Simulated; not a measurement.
# Sc6Sb2Fe, a composed functional: a self-consistent calculation at fixed positions

Program: an electronic-structure code (development build), plane waves with its own PAW datasets. The cell is disordered. It was generated, and needn't be a real material.

## Input

Lengths are in Å, energies in eV and positions fractional. Keys for the starting density, mixing and convergence are left out.

```yaml
crystal:
  lattice:
    - [5.744942, -1.38539, 0.878012]
    - [-0.233328, 6.8485, -0.941844]
    - [0.382987, -0.821105, 5.92266]
  atoms:
    - { symbol: Sc, position: [0.526682, 0.117811, 0.981616] }
    - { symbol: Sc, position: [0.132606, 0.732606, 0.071479] }
    - { symbol: Sc, position: [0.853577, 0.110166, 0.307952] }
    - { symbol: Sb, position: [0.588396, 0.640596, 0.026915] }
    - { symbol: Sb, position: [0.725127, 0.517778, 0.357223] }
    - { symbol: Sc, position: [0.910627, 0.880022, 0.700435] }
    - { symbol: Sc, position: [0.416703, 0.807039, 0.518464] }
    - { symbol: Sc, position: [0.315718, 0.307335, 0.645282] }
    - { symbol: Fe, position: [0.897307, 0.452421, 0.703877] }
kpoints:
  mp_grid: { grid: [3, 3, 3], shift: [0.0, 0.5, 0.5] }
magnetization:
  spin_polarized: false
scf:
  occupations: { method: gaussian, width: 0.0466 }
  lower_state_search: "off"
hamiltonian:
  pseudopotentials: { kind: paw }
  xc:
    exchange: { pbe: { weight: 1.0, kappa: 0.673, mu: 0.25 } }
    correlation: lda
basis:
  ecutwfc: 420
```

## Result

- Free energy: -30631.1197 eV per cell, -3403.4577 eV per atom (its zero depends on the PAW datasets)
- Energy extrapolated to zero smearing: -30631.1140 eV per cell
- Valence electrons: 112
- k-points at the start of the run: 14
- Spin: not polarised

Electrons near each atom are the smooth valence density's integral over a sphere (radii in Å: Sc 1.40, Sb 1.40, Fe 1.40). The spheres may overlap, only waves up to 11 Å⁻¹ are summed, and the values aren't ionic charges.

| Atom | Electrons |
|---|---|
| Sc 1 | 9.46 |
| Sc 2 | 9.54 |
| Sc 3 | 9.46 |
| Sb 4 | 13.37 |
| Sb 5 | 13.43 |
| Sc 6 | 9.57 |
| Sc 7 | 9.55 |
| Sc 8 | 9.41 |
| Fe 9 | 15.49 |

Long-wave Fourier components of the smooth valence density, as its integral over the cell times exp(-iG·r), in electrons:

| h k l | d, Å | Re | Im |
|---|---|---|---|
| 0 1 0 | 6.473 | -15.3 | 10.8 |
| 0 0 1 | 5.676 | -3.08 | 7.56 |
| 1 0 0 | 5.643 | -2.25 | 21.9 |
| 1 -1 0 | 4.848 | -2.95 | -10.2 |
| 0 1 -1 | 4.827 | -1.79 | 11.8 |
| 1 -1 1 | 4.443 | 2.20 | -4.99 |
| 1 0 1 | 4.406 | -1.88 | 6.13 |
| 0 1 1 | 3.866 | 8.68 | 4.29 |
| 1 1 0 | 3.835 | -0.30 | -13.2 |
| 1 0 -1 | 3.692 | -15.2 | -10.7 |
| 0 2 0 | 3.237 | 3.03 | -3.87 |
| 1 -1 -1 | 3.219 | -4.06 | -1.91 |
| 1 -2 1 | 3.202 | 2.43 | -3.29 |
| 1 1 -1 | 3.195 | 7.77 | 28.0 |

This state isn't known to be the ground state.
